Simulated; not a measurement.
# Au2Sc2Ni4, r2SCAN: a self-consistent calculation at fixed positions

Program: an electronic-structure code (development build), plane waves with its own PAW datasets. The cell is a known structure type with other elements put in, at an estimated volume. It was generated, and needn't be a real material.

## Input

Lengths are in Å, energies in eV and positions fractional. Keys for the starting density, mixing and convergence are left out.

```yaml
crystal:
  lattice:
    - [1.68863, 2.924792, 0.0]
    - [-1.68863, 2.924792, 0.0]
    - [0.0, 0.0, 12.874588]
  atoms:
    - { symbol: Au, position: [0.3333, 0.3334, 0.25] }
    - { symbol: Au, position: [0.6666, 0.6667, 0.75] }
    - { symbol: Sc, position: [0.0, 0.0, 0.0] }
    - { symbol: Sc, position: [0.0, 0.0, 0.5] }
    - { symbol: Ni, position: [0.3333, 0.3334, 0.0808] }
    - { symbol: Ni, position: [0.6666, 0.6667, 0.5808] }
    - { symbol: Ni, position: [0.3333, 0.3334, 0.4192] }
    - { symbol: Ni, position: [0.6667, 0.6667, 0.9192] }
kpoints:
  mp_grid: { grid: [6, 6, 2], shift: [0.0, 0.0, 0.5] }
magnetization:
  spin_polarized: false
scf:
  occupations: { method: fermi_dirac, width: 0.0386 }
  lower_state_search: "off"
hamiltonian:
  pseudopotentials: { kind: paw }
  xc: r2scan
basis:
  ecutwfc: 500
```

## Result

- Free energy: -53979.8080 eV per cell, -6747.4760 eV per atom (its zero depends on the PAW datasets)
- Energy extrapolated to zero smearing: -53979.7974 eV per cell
- Valence electrons: 132
- k-points at the start of the run: 36
- Spin: not polarised

Electrons near each atom are the smooth valence density's integral over a sphere (radii in Å: Au 1.40, Sc 1.40, Ni 1.38). The spheres may overlap, only waves up to 11 Å⁻¹ are summed, and the values aren't ionic charges.

| Atom | Electrons |
|---|---|
| Au 1 | 18.01 |
| Au 2 | 18.01 |
| Sc 3 | 10.74 |
| Sc 4 | 10.74 |
| Ni 5 | 18.31 |
| Ni 6 | 18.31 |
| Ni 7 | 18.31 |
| Ni 8 | 18.31 |

Long-wave Fourier components of the smooth valence density, as its integral over the cell times exp(-iG·r), in electrons:

| h k l | d, Å | Re | Im |
|---|---|---|---|
| 0 0 2 | 6.437 | 20.5 | 0.00 |
| 0 0 4 | 3.219 | 13.8 | 0.00 |
| 1 0 0 | 2.925 | -26.0 | -0.01 |
| 0 1 0 | 2.925 | -26.0 | 0.01 |
| 1 1 0 | 2.925 | -26.0 | 0.00 |
| 0 1 1 | 2.852 | -41.7 | 0.01 |
| 0 1 -1 | 2.852 | 41.7 | -0.01 |
| 1 0 1 | 2.852 | -41.7 | -0.01 |
| 1 0 -1 | 2.852 | 41.7 | 0.01 |
| 1 1 1 | 2.852 | 41.7 | 0.00 |
| 1 1 -1 | 2.852 | -41.7 | 0.01 |
| 0 1 2 | 2.663 | 8.28 | 0.00 |
| 0 1 -2 | 2.663 | 8.28 | 0.00 |
| 1 0 2 | 2.663 | 8.28 | 0.01 |

This state isn't known to be the ground state.
